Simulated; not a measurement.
# P4C2Si2, r2SCAN: a self-consistent calculation at fixed positions

Program: an electronic-structure code (development build), plane waves with its own PAW datasets. The cell is a known structure type with other elements put in, then strained and with its atoms displaced. It was generated, and needn't be a real material.

## Input

Lengths are in Å, energies in eV and positions fractional. Keys for the starting density, mixing and convergence are left out.

```yaml
crystal:
  lattice:
    - [0.067762, 5.584474, -0.050008]
    - [5.568136, 0.067762, -0.008124]
    - [2.825116, 2.870239, -4.976297]
  atoms:
    - { symbol: P, position: [0.436894, 0.42036, 0.659666] }
    - { symbol: P, position: [0.642026, 0.083402, 0.243165] }
    - { symbol: P, position: [0.870264, 0.907794, 0.737044] }
    - { symbol: P, position: [0.178981, 0.598555, 0.25689] }
    - { symbol: C, position: [0.535416, 0.526689, 0.963646] }
    - { symbol: C, position: [0.264937, 0.749948, 0.488563] }
    - { symbol: Si, position: [0.989388, 0.991836, 0.99098] }
    - { symbol: Si, position: [0.788177, 0.234762, 0.509304] }
kpoints:
  mp_grid: { grid: [4, 4, 4], shift: [0.5, 0.0, 0.5] }
magnetization:
  spin_polarized: false
scf:
  occupations: { method: gaussian, width: 0.0607 }
  lower_state_search: "off"
hamiltonian:
  pseudopotentials: { kind: paw }
  xc: r2scan
basis:
  ecutwfc: 500
```

## Result

- Free energy: -4807.6634 eV per cell, -600.9579 eV per atom (its zero depends on the PAW datasets)
- Energy extrapolated to zero smearing: -4807.6602 eV per cell
- Valence electrons: 36
- k-points at the start of the run: 32
- Spin: not polarised

Electrons near each atom are the smooth valence density's integral over a sphere (radii in Å: P 1.39, C 1.06, Si 1.40). The spheres may overlap, only waves up to 11 Å⁻¹ are summed, and the values aren't ionic charges.

| Atom | Electrons |
|---|---|
| P 1 | 4.40 |
| P 2 | 4.48 |
| P 3 | 4.84 |
| P 4 | 4.36 |
| C 5 | 3.18 |
| C 6 | 3.31 |
| Si 7 | 3.44 |
| Si 8 | 3.83 |

Long-wave Fourier components of the smooth valence density, as its integral over the cell times exp(-iG·r), in electrons:

| h k l | d, Å | Re | Im |
|---|---|---|---|
| 0 0 1 | 4.947 | -2.16 | 0.31 |
| 1 0 1 | 4.899 | -1.96 | 2.27 |
| 0 1 1 | 4.857 | 0.67 | -0.09 |
| 0 1 0 | 4.846 | -0.44 | 1.88 |
| 1 0 0 | 4.825 | -1.90 | 0.81 |
| 1 1 1 | 3.991 | -0.17 | 0.86 |
| 1 -1 0 | 3.895 | 0.55 | 3.32 |
| 1 1 2 | 3.128 | 7.64 | -7.02 |
| 1 1 0 | 3.084 | 8.17 | 5.84 |
| 1 -1 1 | 3.076 | 6.65 | 6.57 |
| 1 -1 -1 | 3.045 | 4.15 | -7.66 |
| 1 0 2 | 2.862 | -1.03 | -1.10 |
| 0 1 2 | 2.841 | -2.91 | 0.79 |
| 0 1 -1 | 2.834 | -0.61 | -0.29 |

This state isn't known to be the ground state.
